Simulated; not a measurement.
# Eu2Lu2Cu2Te6, a composed functional: a self-consistent calculation at fixed positions

Program: an electronic-structure code (development build), plane waves with its own PAW datasets. The cell is strained, with displaced atoms. It was generated, and needn't be a real material.

## Input

Lengths are in Å, energies in eV and positions fractional. Keys for the starting density, mixing and convergence are left out.

```yaml
crystal:
  lattice:
    - [4.271682, -0.066174, -0.070454]
    - [2.245941, -7.295457, 0.095344]
    - [0.182421, 0.203199, -10.970054]
  atoms:
    - { symbol: Eu, position: [0.778889, 0.487692, 0.748215] }
    - { symbol: Eu, position: [0.264412, 0.519695, 0.25758] }
    - { symbol: Lu, position: [0.030215, 0.997754, 0.996575] }
    - { symbol: Lu, position: [0.993608, 0.007002, 0.496473] }
    - { symbol: Cu, position: [0.461833, 0.064147, 0.746202] }
    - { symbol: Cu, position: [0.538454, 0.953643, 0.253436] }
    - { symbol: Te, position: [0.087225, 0.847367, 0.746189] }
    - { symbol: Te, position: [0.927518, 0.159184, 0.25142] }
    - { symbol: Te, position: [0.342206, 0.295759, 0.944276] }
    - { symbol: Te, position: [0.618254, 0.708443, 0.433276] }
    - { symbol: Te, position: [0.64243, 0.697876, 0.067407] }
    - { symbol: Te, position: [0.371261, 0.277517, 0.560504] }
kpoints:
  mp_grid: { grid: [5, 3, 2], shift: [0.0, 0.0, 0.0] }
magnetization:
  spin_polarized: false
scf:
  occupations: { method: fermi_dirac }
  lower_state_search: "off"
hamiltonian:
  pseudopotentials: { kind: paw }
  xc: { exchange: { slater: 0.12, b88: 0.88 }, correlation: pbe }
basis:
  ecutwfc: 420
```

## Result

- Free energy: -102046.3776 eV per cell, -8503.8648 eV per atom (its zero depends on the PAW datasets)
- Energy extrapolated to zero smearing: -102045.4305 eV per cell
- Valence electrons: 218
- k-points at the start of the run: 16
- Spin: not polarised

Electrons near each atom are the smooth valence density's integral over a sphere (radii in Å: Eu 1.40, Lu 1.40, Cu 1.40, Te 1.40). The spheres may overlap, only waves up to 11 Å⁻¹ are summed, and the values aren't ionic charges.

| Atom | Electrons |
|---|---|
| Eu 1 | 14.71 |
| Eu 2 | 14.74 |
| Lu 3 | 22.77 |
| Lu 4 | 22.82 |
| Cu 5 | 18.49 |
| Cu 6 | 18.48 |
| Te 7 | 14.29 |
| Te 8 | 14.30 |
| Te 9 | 14.20 |
| Te 10 | 14.23 |
| Te 11 | 14.19 |
| Te 12 | 14.26 |

Long-wave Fourier components of the smooth valence density, as its integral over the cell times exp(-iG·r), in electrons:

| h k l | d, Å | Re | Im |
|---|---|---|---|
| 0 0 1 | 10.960 | -2.15 | -1.60 |
| 0 1 0 | 7.256 | 51.1 | -2.65 |
| 0 1 -1 | 6.157 | -14.8 | 0.26 |
| 0 1 1 | 5.949 | 9.89 | 1.79 |
| 0 0 2 | 5.480 | -7.72 | 1.76 |
| 0 1 -2 | 4.454 | 12.9 | -1.73 |
| 0 1 2 | 4.297 | 10.9 | -0.83 |
| 1 1 0 | 4.130 | 2.87 | -5.29 |
| 1 0 0 | 4.060 | -1.25 | -5.26 |
| 1 1 1 | 3.894 | -6.83 | -6.99 |
| 1 0 1 | 3.862 | 11.5 | -0.23 |
| 1 1 -1 | 3.837 | 3.91 | -0.52 |
| 1 0 -1 | 3.756 | -6.14 | -7.98 |
| 0 0 3 | 3.653 | 5.93 | -1.53 |

This state isn't known to be the ground state.
